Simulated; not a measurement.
# Tl2Be2O4, r2SCAN: a self-consistent calculation at fixed positions

Program: an electronic-structure code (development build), plane waves with its own PAW datasets. The cell is a known structure type with other elements put in, then strained and with its atoms displaced. It was generated, and needn't be a real material.

## Input

Lengths are in Å, energies in eV and positions fractional. Keys for the starting density, mixing and convergence are left out.

```yaml
crystal:
  lattice:
    - [2.899971, -0.030964, 0.010631]
    - [-1.476801, 2.558277, -0.023208]
    - [0.041772, -0.081177, 11.490595]
  atoms:
    - { symbol: Tl, position: [0.320981, 0.66184, 0.250298] }
    - { symbol: Tl, position: [0.706017, 0.379373, 0.743923] }
    - { symbol: Be, position: [0.969707, 0.998996, 0.005066] }
    - { symbol: Be, position: [0.996785, 0.009241, 0.502342] }
    - { symbol: O, position: [0.303938, 0.621997, 0.065769] }
    - { symbol: O, position: [0.688581, 0.373438, 0.579213] }
    - { symbol: O, position: [0.298922, 0.629476, 0.43184] }
    - { symbol: O, position: [0.662516, 0.316415, 0.919696] }
kpoints:
  mp_grid: { grid: [7, 7, 2], shift: [0.5, 0.0, 0.0] }
magnetization:
  spin_polarized: false
scf:
  occupations: { method: fermi_dirac, width: 0.0329 }
  lower_state_search: "off"
hamiltonian:
  pseudopotentials: { kind: paw }
  xc: r2scan
basis:
  ecutwfc: 500
```

## Result

- Free energy: -25375.0482 eV per cell, -3171.8810 eV per atom (its zero depends on the PAW datasets)
- Energy extrapolated to zero smearing: -25375.0410 eV per cell
- Valence electrons: 54
- k-points at the start of the run: 50
- Spin: not polarised

Electrons near each atom are the smooth valence density's integral over a sphere (radii in Å: Tl 1.40, Be 1.31, O 0.95). The spheres may overlap, only waves up to 11 Å⁻¹ are summed, and the values aren't ionic charges.

| Atom | Electrons |
|---|---|
| Tl 1 | 11.61 |
| Tl 2 | 11.89 |
| Be 3 | 2.84 |
| Be 4 | 2.74 |
| O 5 | 5.75 |
| O 6 | 5.80 |
| O 7 | 5.74 |
| O 8 | 5.68 |

Long-wave Fourier components of the smooth valence density, as its integral over the cell times exp(-iG·r), in electrons:

| h k l | d, Å | Re | Im |
|---|---|---|---|
| 0 0 1 | 11.489 | -0.47 | 0.78 |
| 0 0 2 | 5.745 | -4.97 | -0.68 |
| 0 0 3 | 3.830 | 1.10 | 0.47 |
| 0 0 4 | 2.872 | 9.29 | 0.83 |
| 0 1 0 | 2.542 | -16.5 | 0.15 |
| 1 -1 0 | 2.542 | -12.5 | 0.09 |
| 1 0 0 | 2.496 | -9.36 | -0.16 |
| 0 1 -1 | 2.490 | -12.6 | 0.29 |
| 1 -1 1 | 2.489 | 15.3 | 0.78 |
| 1 -1 -1 | 2.475 | -15.6 | 0.65 |
| 0 1 1 | 2.475 | 14.6 | -1.50 |
| 1 0 -1 | 2.440 | 15.5 | -0.61 |
| 1 0 1 | 2.439 | -16.6 | -0.22 |
| 0 1 -2 | 2.337 | 0.73 | -1.77 |

This state isn't known to be the ground state.
